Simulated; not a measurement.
# Sr2RuO4, BLYP: a self-consistent calculation at fixed positions

Program: an electronic-structure code (development build), plane waves with its own PAW datasets. The cell matches entry 1008659 of the Crystallography Open Database, at 1.018 times its volume per atom.

## Input

Lengths are in Å, energies in eV and positions fractional. Keys for the starting density, mixing and convergence are left out.

```yaml
crystal:
  lattice:
    - [0.0, 3.895477, 0.0]
    - [3.895477, 0.0, 0.0]
    - [1.947738, 1.947738, -6.403096]
  atoms:
    - { symbol: Sr, position: [0.3525, 0.3525, 0.295] }
    - { symbol: Sr, position: [0.6475, 0.6475, 0.705] }
    - { symbol: Ru, position: [0.0, 0.0, 0.0] }
    - { symbol: O, position: [0.5, 0.0, 0.0] }
    - { symbol: O, position: [0.0, 0.5, 0.0] }
    - { symbol: O, position: [0.1624, 0.1624, 0.6752] }
    - { symbol: O, position: [0.8376, 0.8376, 0.3248] }
kpoints:
  mp_grid: { grid: [5, 5, 3], shift: [0.0, 0.0, 0.0] }
magnetization:
  spin_polarized: false
scf:
  occupations: { method: fermi_dirac, width: 0.0805 }
  lower_state_search: "off"
hamiltonian:
  pseudopotentials: { kind: paw }
  xc: blyp
basis:
  ecutwfc: 420
```

## Result

- Free energy: -15288.6772 eV per cell, -2184.0967 eV per atom (its zero depends on the PAW datasets)
- Energy extrapolated to zero smearing: -15288.6257 eV per cell
- Valence electrons: 60
- k-points at the start of the run: 24
- Spin: not polarised

Electrons near each atom are the smooth valence density's integral over a sphere (radii in Å: Sr 1.40, Ru 1.40, O 0.95). The spheres may overlap, only waves up to 11 Å⁻¹ are summed, and the values aren't ionic charges.

| Atom | Electrons |
|---|---|
| Sr 1 | 8.09 |
| Sr 2 | 8.09 |
| Ru 3 | 15.78 |
| O 4 | 5.77 |
| O 5 | 5.77 |
| O 6 | 5.65 |
| O 7 | 5.65 |

Long-wave Fourier components of the smooth valence density, as its integral over the cell times exp(-iG·r), in electrons:

| h k l | d, Å | Re | Im |
|---|---|---|---|
| 0 0 1 | 6.403 | 15.6 | 0.00 |
| 0 1 0 | 3.727 | 9.48 | 0.00 |
| 0 1 1 | 3.727 | 9.48 | 0.00 |
| 1 0 0 | 3.727 | 9.48 | 0.00 |
| 1 0 1 | 3.727 | 9.48 | 0.00 |
| 0 0 2 | 3.201 | 5.23 | 0.00 |
| 0 1 2 | 2.877 | 8.53 | 0.00 |
| 0 1 -1 | 2.877 | 8.53 | 0.00 |
| 1 0 2 | 2.877 | 8.53 | 0.00 |
| 1 0 -1 | 2.877 | 8.53 | 0.00 |
| 1 1 1 | 2.755 | 17.2 | 0.00 |
| 1 -1 0 | 2.755 | 17.2 | 0.00 |
| 1 1 0 | 2.530 | -5.65 | 0.00 |
| 1 1 2 | 2.530 | -5.65 | 0.00 |

This state isn't known to be the ground state.
